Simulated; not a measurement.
# Li2Cr2F4, r2SCAN: a self-consistent calculation at fixed positions

Program: an electronic-structure code (development build), plane waves with its own PAW datasets. The cell is a known structure type with other elements put in, at an estimated volume. It was generated, and needn't be a real material.

## Input

Lengths are in Å, energies in eV and positions fractional. Keys for the starting density, mixing and convergence are left out.

```yaml
crystal:
  lattice:
    - [2.93111484, 0.0, 0.0]
    - [0.0, 4.75287697, 0.0]
    - [0.0, 0.0, 6.0032499]
  atoms:
    - { symbol: Li, position: [0.25, 0.25, 0.125] }
    - { symbol: Li, position: [0.75, 0.75, 0.875] }
    - { symbol: Cr, position: [0.25, 0.25, 0.643] }
    - { symbol: Cr, position: [0.75, 0.75, 0.357] }
    - { symbol: F, position: [0.25, 0.75, 0.136] }
    - { symbol: F, position: [0.75, 0.25, 0.864] }
    - { symbol: F, position: [0.25, 0.75, 0.6] }
    - { symbol: F, position: [0.75, 0.25, 0.4] }
kpoints:
  mp_grid: { grid: [6, 4, 3], shift: [0.5, 0.5, 0.0] }
magnetization:
  spin_polarized: true
scf:
  occupations: { method: fermi_dirac }
hamiltonian:
  pseudopotentials: { kind: paw }
  xc: r2scan
basis:
  ecutwfc: 500
```

## Result

- Free energy: -10417.3523 eV per cell, -1302.1690 eV per atom (its zero depends on the PAW datasets)
- Energy extrapolated to zero smearing: -10417.3011 eV per cell
- Valence electrons: 62
- k-points at the start of the run: 36 (the crystal's symmetry wasn't imposed)
- Spin: collinear
- Total spin moment of the cell: about 0.0 μB

Electrons near each atom are the smooth valence density's integral over a sphere (radii in Å: Li 1.40, Cr 1.40, F 0.96). The spheres may overlap, only waves up to 11 Å⁻¹ are summed, and the values aren't ionic charges. The spin moments are the program's own, from other spheres that don't overlap.

| Atom | Electrons | Spin moment, μB |
|---|---|---|
| Li 1 | 2.81 | 0.01 |
| Li 2 | 2.81 | -0.01 |
| Cr 3 | 13.64 | 3.39 |
| Cr 4 | 13.64 | -3.39 |
| F 5 | 6.81 | -0.06 |
| F 6 | 6.81 | 0.06 |
| F 7 | 6.79 | 0.01 |
| F 8 | 6.79 | -0.01 |

Long-wave Fourier components of the smooth valence density, as its integral over the cell times exp(-iG·r), in electrons:

| h k l | d, Å | Re | Im |
|---|---|---|---|
| 0 0 1 | 6.003 | -14.0 | 0.00 |
| 0 1 1 | 3.726 | 15.8 | 0.00 |
| 0 1 -1 | 3.726 | -15.8 | 0.00 |
| 0 0 2 | 3.002 | -2.45 | 0.00 |
| 1 0 1 | 2.634 | 9.68 | 0.00 |
| 1 0 -1 | 2.634 | -9.68 | 0.00 |
| 0 1 2 | 2.538 | -0.69 | 0.00 |
| 0 1 -2 | 2.538 | 0.69 | 0.00 |
| 1 1 0 | 2.495 | -0.57 | 0.00 |
| 1 -1 0 | 2.495 | 0.57 | 0.00 |
| 0 2 0 | 2.376 | -38.1 | 0.00 |
| 1 1 1 | 2.304 | 6.16 | 0.00 |
| 1 1 -1 | 2.304 | 6.16 | 0.00 |
| 1 -1 1 | 2.304 | -6.16 | 0.00 |

This state isn't known to be the ground state.
